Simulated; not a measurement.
# Nd2Si6Cr2, PBE: a self-consistent calculation at fixed positions

Program: an electronic-structure code (development build), plane waves with its own PAW datasets. The cell is a known structure type with other elements put in, at an estimated volume. It was generated, and needn't be a real material.

## Input

Lengths are in Å, energies in eV and positions fractional. Keys for the starting density, mixing and convergence are left out.

```yaml
crystal:
  lattice:
    - [5.96348088, 0.0, 0.0]
    - [-2.98174044, 5.16452817, 0.0]
    - [0.0, 0.0, 5.54004906]
  atoms:
    - { symbol: Nd, position: [0.3333, 0.6667, 0.75] }
    - { symbol: Nd, position: [0.6666, 0.3333, 0.25] }
    - { symbol: Si, position: [0.19322, 0.3864, 0.25] }
    - { symbol: Si, position: [0.80682, 0.19322, 0.75] }
    - { symbol: Si, position: [0.6136, 0.80682, 0.25] }
    - { symbol: Si, position: [0.80678, 0.6136, 0.75] }
    - { symbol: Si, position: [0.19318, 0.80678, 0.25] }
    - { symbol: Si, position: [0.3864, 0.19318, 0.75] }
    - { symbol: Cr, position: [0.0, 0.0, 0.0] }
    - { symbol: Cr, position: [0.0, 0.0, 0.5] }
kpoints:
  mp_grid: { grid: [4, 4, 3], shift: [0.0, 0.0, 0.5] }
magnetization:
  spin_polarized: true
scf:
  occupations: { method: fermi_dirac }
hamiltonian:
  pseudopotentials: { kind: paw }
  xc: pbe
basis:
  ecutwfc: 420
```

## Result

- Free energy: -25237.3613 eV per cell, -2523.7361 eV per atom (its zero depends on the PAW datasets)
- Energy extrapolated to zero smearing: -25237.1934 eV per cell
- Valence electrons: 80
- k-points at the start of the run: 26 (the crystal's symmetry wasn't imposed)
- Spin: collinear
- Total spin moment of the cell: about 4.2 μB

Electrons near each atom are the smooth valence density's integral over a sphere (radii in Å: Nd 1.40, Si 1.40, Cr 1.40). The spheres may overlap, only waves up to 11 Å⁻¹ are summed, and the values aren't ionic charges. The spin moments are the program's own, from other spheres that don't overlap.

| Atom | Electrons | Spin moment, μB |
|---|---|---|
| Nd 1 | 11.66 | 3.17 |
| Nd 2 | 11.66 | 3.17 |
| Si 3 | 3.52 | 0.00 |
| Si 4 | 3.52 | 0.01 |
| Si 5 | 3.52 | 0.01 |
| Si 6 | 3.52 | 0.01 |
| Si 7 | 3.52 | 0.01 |
| Si 8 | 3.52 | 0.00 |
| Cr 9 | 13.77 | -1.14 |
| Cr 10 | 13.77 | -1.14 |

Long-wave Fourier components of the smooth valence density, as its integral over the cell times exp(-iG·r), in electrons:

| h k l | d, Å | Re | Im |
|---|---|---|---|
| 0 1 0 | 5.165 | 13.4 | 0.01 |
| 1 0 0 | 5.165 | 13.4 | 0.00 |
| 1 -1 0 | 5.165 | 13.4 | 0.00 |
| 0 1 1 | 3.778 | -10.2 | 0.00 |
| 0 1 -1 | 3.778 | 10.2 | 0.00 |
| 1 0 1 | 3.778 | 10.2 | 0.00 |
| 1 0 -1 | 3.778 | -10.2 | 0.00 |
| 1 -1 1 | 3.778 | -10.2 | 0.00 |
| 1 -1 -1 | 3.778 | 10.2 | 0.01 |
| 1 1 0 | 2.982 | 30.1 | -0.01 |
| 1 -2 0 | 2.982 | 30.1 | 0.01 |
| 2 -1 0 | 2.982 | 30.1 | 0.00 |
| 0 0 2 | 2.770 | 1.06 | 0.01 |
| 0 2 0 | 2.582 | 9.91 | 0.00 |

This state isn't known to be the ground state. An open f shell has many self-consistent states, and a run often ends in a higher one.
